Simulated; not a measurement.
# IrTm, PBE +U: a self-consistent calculation at fixed positions

Program: an electronic-structure code (development build), plane waves with its own PAW datasets. The cell is strained, with displaced atoms. It was generated, and needn't be a real material.

## Input

Lengths are in Å, energies in eV and positions fractional. Keys for the starting density, mixing and convergence are left out.

```yaml
crystal:
  lattice:
    - [3.290147, -0.000764, -0.026929]
    - [-0.000764, 3.304507, -0.018755]
    - [-0.026929, -0.018755, 3.319182]
  atoms:
    - { symbol: Ir, position: [0.001561, 0.980322, 0.975648], spin: 1.0 }
    - { symbol: Tm, position: [0.520148, 0.506551, 0.517468], spin: -2.0 }
kpoints:
  mp_grid: { grid: [6, 5, 5], shift: [0.5, 0.0, 0.5] }
magnetization:
  spin_polarized: true
scf:
  occupations: { method: fermi_dirac, width: 0.0235 }
hamiltonian:
  pseudopotentials: { kind: paw }
  xc: pbe
  hubbard:
    projectors: all-electron-ortho-atomic
    sites:
      - { species: Ir, l: d, u_eff: 0.93 }
      - { species: Tm, l: f, u_eff: 5.95 }
basis:
  ecutwfc: 420
```

## Result

- Free energy: -24846.4018 eV per cell, -12423.2009 eV per atom (its zero depends on the PAW datasets)
- Energy extrapolated to zero smearing: -24846.4006 eV per cell
- Valence electrons: 40
- k-points at the start of the run: 75
- Spin: collinear
- Total spin moment of the cell: about -2.1 μB

Electrons near each atom are the smooth valence density's integral over a sphere (radii in Å: Ir 1.40, Tm 1.40). The spheres may overlap, only waves up to 11 Å⁻¹ are summed, and the values aren't ionic charges. The spin moments are the program's own, from other spheres that don't overlap.

| Atom | Electrons | Spin moment, μB |
|---|---|---|
| Ir 1 | 16.07 | -0.14 |
| Tm 2 | 21.05 | -1.99 |

Long-wave Fourier components of the smooth valence density, as its integral over the cell times exp(-iG·r), in electrons:

| h k l | d, Å | Re | Im |
|---|---|---|---|
| 0 0 1 | 3.319 | -5.56 | 3.52 |
| 0 1 0 | 3.304 | -5.61 | 2.05 |
| 1 0 0 | 3.290 | -5.41 | 1.98 |
| 1 0 -1 | 2.356 | 20.5 | -1.44 |
| 0 1 -1 | 2.355 | 20.6 | 0.68 |
| 1 -1 0 | 2.332 | 20.3 | -2.09 |
| 1 1 0 | 2.331 | 20.1 | -1.34 |
| 0 1 1 | 2.328 | 19.9 | 0.05 |
| 1 0 1 | 2.318 | 19.8 | -1.99 |
| 1 1 -1 | 1.925 | -5.74 | 0.43 |
| 1 -1 -1 | 1.911 | -5.96 | -1.71 |
| 1 -1 1 | 1.905 | -5.54 | 2.20 |
| 1 1 1 | 1.890 | -5.51 | 4.26 |
| 0 0 2 | 1.659 | 12.6 | -0.85 |

This state isn't known to be the ground state. An open f shell has many self-consistent states, and a run often ends in a higher one.
